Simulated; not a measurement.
# B2Pt6Na2, HSE06: a self-consistent calculation at fixed positions

Program: an electronic-structure code (development build), plane waves with its own PAW datasets. The cell is strained, with displaced atoms. It was generated, and needn't be a real material.

## Input

Lengths are in Å, energies in eV and positions fractional. Keys for the starting density, mixing and convergence are left out.

```yaml
crystal:
  lattice:
    - [2.688923, 4.654804, -0.005564]
    - [-2.699638, 4.660991, 0.001298]
    - [-0.006809, -0.002444, 5.350909]
  atoms:
    - { symbol: B, position: [0.311262, 0.35734, 0.516707] }
    - { symbol: B, position: [0.650139, 0.658765, 0.501936] }
    - { symbol: Pt, position: [0.469214, 0.512629, 0.283436] }
    - { symbol: Pt, position: [0.491319, 0.015207, 0.253428] }
    - { symbol: Pt, position: [0.022807, 0.494559, 0.241477] }
    - { symbol: Pt, position: [0.992282, 0.490794, 0.750426] }
    - { symbol: Pt, position: [0.495147, 0.984555, 0.76044] }
    - { symbol: Pt, position: [0.468382, 0.52233, 0.765909] }
    - { symbol: Na, position: [0.997663, 0.022718, 0.984488] }
    - { symbol: Na, position: [0.990188, 0.010779, 0.506516] }
kpoints:
  mp_grid: { grid: [2, 2, 2], shift: [0, 0, 0] }
magnetization:
  spin_polarized: false
scf:
  occupations: { method: fermi_dirac, width: 0.0292 }
hamiltonian:
  pseudopotentials: { kind: paw }
  xc: hse06
basis:
  ecutwfc: 420
```

## Result

The hybrid ran on the mesh above. Its free energy and density were then corrected to a 4×4×4 mesh, by adding the change that a PBE run showed between the two meshes.

- Free energy: -78438.7233 eV per cell, -7843.8723 eV per atom (its zero depends on the PAW datasets)
- Valence electrons: 132
- k-points at the start of the run: 8
- Spin: not polarised

Electrons near each atom are the smooth valence density's integral over a sphere (radii in Å: B 1.15, Pt 1.40, Na 1.40). The spheres may overlap, only waves up to 11 Å⁻¹ are summed, and the values aren't ionic charges.

| Atom | Electrons |
|---|---|
| B 1 | 4.17 |
| B 2 | 3.83 |
| Pt 3 | 17.74 |
| Pt 4 | 17.39 |
| Pt 5 | 17.49 |
| Pt 6 | 17.55 |
| Pt 7 | 17.43 |
| Pt 8 | 17.54 |
| Na 9 | 8.56 |
| Na 10 | 8.53 |

Long-wave Fourier components of the smooth valence density, as its integral over the cell times exp(-iG·r), in electrons:

| h k l | d, Å | Re | Im |
|---|---|---|---|
| 0 0 1 | 5.351 | -4.76 | 1.62 |
| 0 1 0 | 4.669 | -15.9 | 0.36 |
| 1 0 0 | 4.660 | -15.1 | -7.90 |
| 1 1 0 | 4.658 | -15.2 | 0.11 |
| 0 1 1 | 3.521 | 0.52 | 0.11 |
| 1 0 -1 | 3.519 | 5.55 | -0.81 |
| 0 1 -1 | 3.515 | 5.74 | -1.25 |
| 1 1 -1 | 3.515 | -6.54 | -2.29 |
| 1 1 1 | 3.512 | 4.17 | 0.23 |
| 1 0 1 | 3.510 | 0.67 | 0.85 |
| 1 -1 0 | 2.694 | -5.51 | 9.08 |
| 1 2 0 | 2.693 | -4.86 | -1.68 |
| 2 1 0 | 2.688 | -3.79 | -2.73 |
| 0 0 2 | 2.675 | -41.9 | 7.00 |

This state isn't known to be the ground state.
